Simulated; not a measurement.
# NRb, a composed functional: a self-consistent calculation at fixed positions

Program: an electronic-structure code (development build), plane waves with its own PAW datasets. The cell is a known structure type with other elements put in, at an estimated volume. It was generated, and needn't be a real material.

## Input

Lengths are in Å, energies in eV and positions fractional. Keys for the starting density, mixing and convergence are left out.

```yaml
crystal:
  lattice:
    - [4.220192, 0.0, 0.0]
    - [0.0, 4.220192, 0.0]
    - [0.0, 0.0, 4.220192]
  atoms:
    - { symbol: "N", position: [0.5, 0.5, 0.5] }
    - { symbol: Rb, position: [0.0, 0.0, 0.0] }
kpoints:
  mp_grid: { grid: [4, 4, 4], shift: [0.5, 0.5, 0.5] }
magnetization:
  spin_polarized: false
scf:
  occupations: { method: fermi_dirac }
  lower_state_search: "off"
hamiltonian:
  pseudopotentials: { kind: paw }
  xc:
    exchange: { pbe: { weight: 1.0, kappa: 1.124, mu: 0.1571 } }
    correlation: pbesol
basis:
  ecutwfc: 420
```

## Result

- Free energy: -3617.0407 eV per cell, -1808.5203 eV per atom (its zero depends on the PAW datasets)
- Energy extrapolated to zero smearing: -3616.9314 eV per cell
- Valence electrons: 14
- k-points at the start of the run: 4
- Spin: not polarised

Electrons near each atom are the smooth valence density's integral over a sphere (radii in Å: N 1.02, Rb 1.40). The spheres may overlap, only waves up to 11 Å⁻¹ are summed, and the values aren't ionic charges.

| Atom | Electrons |
|---|---|
| N 1 | 4.20 |
| Rb 2 | 7.43 |

Long-wave Fourier components of the smooth valence density, as its integral over the cell times exp(-iG·r), in electrons:

| h k l | d, Å | Re | Im |
|---|---|---|---|
| 0 0 1 | 4.220 | 1.58 | 0.00 |
| 0 1 0 | 4.220 | 1.58 | 0.00 |
| 1 0 0 | 4.220 | 1.58 | 0.00 |
| 0 1 1 | 2.984 | 7.41 | 0.00 |
| 0 1 -1 | 2.984 | 7.41 | 0.00 |
| 1 0 1 | 2.984 | 7.41 | 0.00 |
| 1 0 -1 | 2.984 | 7.41 | 0.00 |
| 1 1 0 | 2.984 | 7.41 | 0.00 |
| 1 -1 0 | 2.984 | 7.41 | 0.00 |
| 1 1 1 | 2.437 | 0.49 | 0.00 |
| 1 1 -1 | 2.437 | 0.49 | 0.00 |
| 1 -1 1 | 2.437 | 0.49 | 0.00 |
| 1 -1 -1 | 2.437 | 0.49 | 0.00 |
| 0 0 2 | 2.110 | 4.22 | 0.00 |

This state isn't known to be the ground state.
